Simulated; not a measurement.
# Cs2Cl6Nb2, PBE: a self-consistent calculation at fixed positions

Program: an electronic-structure code (development build), plane waves with its own PAW datasets. The cell is a known structure type with other elements put in, then strained and with its atoms displaced. It was generated, and needn't be a real material.

## Input

Lengths are in Å, energies in eV and positions fractional. Keys for the starting density, mixing and convergence are left out.

```yaml
crystal:
  lattice:
    - [7.257495, 0.013637, -0.023274]
    - [-3.616937, 6.199227, -0.033525]
    - [-0.019756, -0.044264, 6.108625]
  atoms:
    - { symbol: Cs, position: [0.331104, 0.669825, 0.750064] }
    - { symbol: Cs, position: [0.658202, 0.330604, 0.253694] }
    - { symbol: Cl, position: [0.15907, 0.325598, 0.250428] }
    - { symbol: Cl, position: [0.836795, 0.158091, 0.750009] }
    - { symbol: Cl, position: [0.666978, 0.831478, 0.24997] }
    - { symbol: Cl, position: [0.836597, 0.682011, 0.750452] }
    - { symbol: Cl, position: [0.164646, 0.835234, 0.256112] }
    - { symbol: Cl, position: [0.31639, 0.16293, 0.748568] }
    - { symbol: Nb, position: [0.008923, 0.004763, 0.998353] }
    - { symbol: Nb, position: [0.00695, 0.003697, 0.494685] }
kpoints:
  mp_grid: { grid: [3, 3, 3], shift: [0.5, 0.5, 0.5] }
magnetization:
  spin_polarized: false
scf:
  occupations: { method: fermi_dirac, width: 0.018 }
  lower_state_search: "off"
hamiltonian:
  pseudopotentials: { kind: paw }
  xc: pbe
basis:
  ecutwfc: 420
```

## Result

- Free energy: -26935.2754 eV per cell, -2693.5275 eV per atom (its zero depends on the PAW datasets)
- Energy extrapolated to zero smearing: -26935.2647 eV per cell
- Valence electrons: 86
- k-points at the start of the run: 14
- Spin: not polarised

Electrons near each atom are the smooth valence density's integral over a sphere (radii in Å: Cs 1.40, Cl 1.28, Nb 1.40). The spheres may overlap, only waves up to 11 Å⁻¹ are summed, and the values aren't ionic charges.

| Atom | Electrons |
|---|---|
| Cs 1 | 6.69 |
| Cs 2 | 6.69 |
| Cl 3 | 6.31 |
| Cl 4 | 6.28 |
| Cl 5 | 6.26 |
| Cl 6 | 6.30 |
| Cl 7 | 6.29 |
| Cl 8 | 6.32 |
| Nb 9 | 11.38 |
| Nb 10 | 11.39 |

Long-wave Fourier components of the smooth valence density, as its integral over the cell times exp(-iG·r), in electrons:

| h k l | d, Å | Re | Im |
|---|---|---|---|
| 1 0 0 | 6.275 | 22.0 | -1.56 |
| 1 -1 0 | 6.255 | 22.6 | -0.10 |
| 0 1 0 | 6.205 | 22.5 | -0.17 |
| 0 0 1 | 6.108 | -0.43 | -0.30 |
| 1 0 -1 | 4.405 | -0.50 | -0.47 |
| 0 1 -1 | 4.385 | 0.64 | -0.39 |
| 1 -1 1 | 4.374 | -0.63 | 0.55 |
| 1 -1 -1 | 4.366 | 0.89 | -0.06 |
| 1 0 1 | 4.349 | 0.43 | 0.51 |
| 0 1 1 | 4.322 | -0.71 | 0.27 |
| 2 -1 0 | 3.629 | 15.7 | -0.71 |
| 1 1 0 | 3.600 | 15.6 | -1.39 |
| 1 -2 0 | 3.588 | 15.6 | 0.37 |
| 2 0 0 | 3.138 | 0.10 | -2.23 |

This state isn't known to be the ground state.
